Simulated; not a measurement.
# LaO6Ba2Ru, PBE: a self-consistent calculation at fixed positions

Program: an electronic-structure code (development build), plane waves with its own PAW datasets. The cell matches entry 1534851 of the Crystallography Open Database, at 0.996 times its volume per atom.

## Input

Lengths are in Å, energies in eV and positions fractional. Keys for the starting density, mixing and convergence are left out.

```yaml
crystal:
  lattice:
    - [2.984907, 3.035831, 4.262939]
    - [2.988073, -3.015018, 4.262939]
    - [6.022086, 0.0, 0.0]
  atoms:
    - { symbol: La, position: [0.5, 0.5, 0.0] }
    - { symbol: O, position: [0.207, 0.749, 0.296] }
    - { symbol: O, position: [0.793, 0.251, 0.704] }
    - { symbol: O, position: [0.803, 0.247, 0.236] }
    - { symbol: O, position: [0.197, 0.753, 0.764] }
    - { symbol: Ba, position: [0.752, 0.74, 0.258] }
    - { symbol: Ba, position: [0.248, 0.26, 0.742] }
    - { symbol: Ru, position: [0.0, 0.0, 0.5] }
    - { symbol: O, position: [0.262, 0.188, 0.278] }
    - { symbol: O, position: [0.738, 0.812, 0.722] }
kpoints:
  mp_grid: { grid: [4, 4, 4], shift: [0.0, 0.5, 0.0] }
magnetization:
  spin_polarized: false
scf:
  occupations: { method: fermi_dirac }
  lower_state_search: "off"
hamiltonian:
  pseudopotentials: { kind: paw }
  xc: pbe
basis:
  ecutwfc: 420
```

## Result

- Free energy: -27441.0326 eV per cell, -2744.1033 eV per atom (its zero depends on the PAW datasets)
- Energy extrapolated to zero smearing: -27440.9029 eV per cell
- Valence electrons: 83
- k-points at the start of the run: 32
- Spin: not polarised

Electrons near each atom are the smooth valence density's integral over a sphere (radii in Å: La 1.40, O 0.95, Ba 1.40, Ru 1.40). The spheres may overlap, only waves up to 11 Å⁻¹ are summed, and the values aren't ionic charges.

| Atom | Electrons |
|---|---|
| La 1 | 8.49 |
| O 2 | 5.67 |
| O 3 | 5.67 |
| O 4 | 5.66 |
| O 5 | 5.66 |
| Ba 6 | 7.36 |
| Ba 7 | 7.36 |
| Ru 8 | 15.92 |
| O 9 | 5.67 |
| O 10 | 5.67 |

Long-wave Fourier components of the smooth valence density, as the integral over the cell of the density times exp(-iG·r), in electrons:

| h k l | d, Å | Re | Im |
|---|---|---|---|
| 1 0 0 | 4.940 | 11.4 | 0.00 |
| 0 0 1 | 4.932 | -10.2 | 0.00 |
| 0 1 0 | 4.929 | 9.01 | 0.00 |
| 1 1 1 | 4.905 | -9.61 | 0.00 |
| 0 1 1 | 4.269 | -18.0 | 0.00 |
| 1 0 1 | 4.267 | -17.8 | 0.00 |
| 1 1 0 | 4.263 | 17.5 | 0.00 |
| 1 0 -1 | 3.025 | -12.1 | 0.00 |
| 1 -1 0 | 3.025 | 11.3 | 0.00 |
| 0 1 -1 | 3.019 | -12.4 | 0.00 |
| 2 1 1 | 3.012 | -12.5 | 0.00 |
| 1 1 2 | 3.011 | 11.8 | 0.00 |
| 1 2 1 | 3.008 | -12.4 | 0.00 |
| 1 -1 -1 | 2.581 | -1.79 | 0.00 |

This state isn't known to be the ground state.
